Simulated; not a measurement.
# Ir3NbSi2, a composed functional: a self-consistent calculation at fixed positions

Program: an electronic-structure code (development build), plane waves with its own PAW datasets. The cell is disordered. It was generated, and needn't be a real material.

## Input

Lengths are in Å, energies in eV and positions fractional. Keys for the starting density, mixing and convergence are left out.

```yaml
crystal:
  lattice:
    - [4.701706, -0.126211, 0.305161]
    - [0.326975, 4.134392, 0.132654]
    - [-0.15278, 0.594001, 4.832368]
  atoms:
    - { symbol: Ir, position: [0.31177, 0.564032, 0.088232] }
    - { symbol: Ir, position: [0.872436, 0.473436, 0.398698] }
    - { symbol: Ir, position: [0.382131, 0.658662, 0.575186] }
    - { symbol: Nb, position: [0.678097, 0.042745, 0.096721] }
    - { symbol: Si, position: [0.159501, 0.130258, 0.73565] }
    - { symbol: Si, position: [0.868752, 0.5765, 0.862933] }
kpoints:
  mp_grid: { grid: [4, 5, 4], shift: [0.5, 0.5, 0.0] }
magnetization:
  spin_polarized: false
scf:
  occupations: { method: fermi_dirac, width: 0.1049 }
  lower_state_search: "off"
hamiltonian:
  pseudopotentials: { kind: paw }
  xc: { exchange: r2scan, correlation: pbe }
basis:
  ecutwfc: 500
```

## Result

- Free energy: -41680.3919 eV per cell, -6946.7320 eV per atom (its zero depends on the PAW datasets)
- Energy extrapolated to zero smearing: -41680.3205 eV per cell
- Valence electrons: 72
- k-points at the start of the run: 40
- Spin: not polarised

Electrons near each atom are the smooth valence density's integral over a sphere (radii in Å: Ir 1.40, Nb 1.40, Si 1.40). The spheres may overlap, only waves up to 11 Å⁻¹ are summed, and the values aren't ionic charges.

| Atom | Electrons |
|---|---|
| Ir 1 | 16.41 |
| Ir 2 | 16.41 |
| Ir 3 | 16.37 |
| Nb 4 | 11.45 |
| Si 5 | 3.81 |
| Si 6 | 4.22 |

Long-wave Fourier components of the smooth valence density, as its integral over the cell times exp(-iG·r), in electrons:

| h k l | d, Å | Re | Im |
|---|---|---|---|
| 0 0 1 | 4.814 | -2.12 | -10.4 |
| 1 0 0 | 4.705 | -7.01 | -3.45 |
| 0 1 0 | 4.097 | -22.7 | 10.5 |
| 1 0 1 | 3.402 | 2.37 | -4.67 |
| 0 1 1 | 3.379 | 6.85 | 0.69 |
| 1 0 -1 | 3.329 | -11.5 | 0.69 |
| 1 1 0 | 3.170 | 8.90 | 1.45 |
| 1 -1 0 | 3.016 | -13.6 | 17.8 |
| 0 1 -1 | 2.913 | 12.6 | -8.12 |
| 1 1 1 | 2.821 | 4.90 | 22.5 |
| 1 -1 -1 | 2.674 | 2.92 | 0.84 |
| 1 1 -1 | 2.502 | -3.07 | 13.0 |
| 1 -1 1 | 2.452 | 3.64 | 12.0 |
| 0 0 2 | 2.407 | 11.6 | -10.2 |

This state isn't known to be the ground state.
